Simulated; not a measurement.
# Rb2Cu2Sr2F6, r2SCAN: a self-consistent calculation at fixed positions

Program: an electronic-structure code (development build), plane waves with its own PAW datasets. The cell is a known structure type with other elements put in, at an estimated volume. It was generated, and needn't be a real material.

## Input

Lengths are in Å, energies in eV and positions fractional. Keys for the starting density, mixing and convergence are left out.

```yaml
crystal:
  lattice:
    - [3.8050105, 0.0, 0.0]
    - [1.90250575, -6.90104112, 0.0]
    - [0.0, 0.0, -9.8176779]
  atoms:
    - { symbol: Rb, position: [0.7418, 0.5164, 0.75] }
    - { symbol: Rb, position: [0.2582, 0.4836, 0.25] }
    - { symbol: Cu, position: [0.46517, 0.06966, 0.75] }
    - { symbol: Cu, position: [0.53483, 0.93034, 0.25] }
    - { symbol: Sr, position: [0.0, 0.0, 0.0] }
    - { symbol: Sr, position: [0.0, 0.0, 0.5] }
    - { symbol: F, position: [0.05873, 0.88254, 0.75] }
    - { symbol: F, position: [0.94127, 0.11746, 0.25] }
    - { symbol: F, position: [0.37895, 0.2421, 0.94161] }
    - { symbol: F, position: [0.62105, 0.7579, 0.44161] }
    - { symbol: F, position: [0.62105, 0.7579, 0.05839] }
    - { symbol: F, position: [0.37895, 0.2421, 0.55839] }
kpoints:
  mp_grid: { grid: [5, 3, 2], shift: [0.0, 0.0, 0.5] }
magnetization:
  spin_polarized: false
scf:
  occupations: { method: fermi_dirac, width: 0.0818 }
  lower_state_search: "off"
hamiltonian:
  pseudopotentials: { kind: paw }
  xc: r2scan
basis:
  ecutwfc: 500
```

## Result

- Free energy: -31797.9679 eV per cell, -2649.8307 eV per atom (its zero depends on the PAW datasets)
- Energy extrapolated to zero smearing: -31797.9459 eV per cell
- Valence electrons: 118
- k-points at the start of the run: 8
- Spin: not polarised

Electrons near each atom are the smooth valence density's integral over a sphere (radii in Å: Rb 1.40, Cu 1.40, Sr 1.40, F 0.96). The spheres may overlap, only waves up to 11 Å⁻¹ are summed, and the values aren't ionic charges.

| Atom | Electrons |
|---|---|
| Rb 1 | 7.45 |
| Rb 2 | 7.45 |
| Cu 3 | 18.29 |
| Cu 4 | 18.29 |
| Sr 5 | 8.02 |
| Sr 6 | 8.02 |
| F 7 | 6.68 |
| F 8 | 6.68 |
| F 9 | 6.70 |
| F 10 | 6.70 |
| F 11 | 6.70 |
| F 12 | 6.70 |

Long-wave Fourier components of the smooth valence density, as its integral over the cell times exp(-iG·r), in electrons:

| h k l | d, Å | Re | Im |
|---|---|---|---|
| 0 1 0 | 6.901 | 45.6 | 0.00 |
| 0 1 1 | 5.646 | 14.0 | 0.00 |
| 0 1 -1 | 5.646 | -14.0 | 0.00 |
| 0 0 2 | 4.909 | -26.5 | 0.00 |
| 0 1 2 | 4.000 | -14.5 | 0.00 |
| 0 1 -2 | 4.000 | -14.5 | 0.00 |
| 1 0 0 | 3.668 | -26.4 | 0.00 |
| 1 1 0 | 3.668 | -26.4 | 0.00 |
| 0 2 0 | 3.450 | 17.6 | 0.00 |
| 1 0 1 | 3.436 | 6.99 | 0.00 |
| 1 0 -1 | 3.436 | -6.99 | 0.00 |
| 1 1 1 | 3.436 | -6.99 | 0.00 |
| 1 1 -1 | 3.436 | 6.99 | 0.00 |
| 0 2 1 | 3.255 | 14.4 | 0.00 |

This state isn't known to be the ground state.
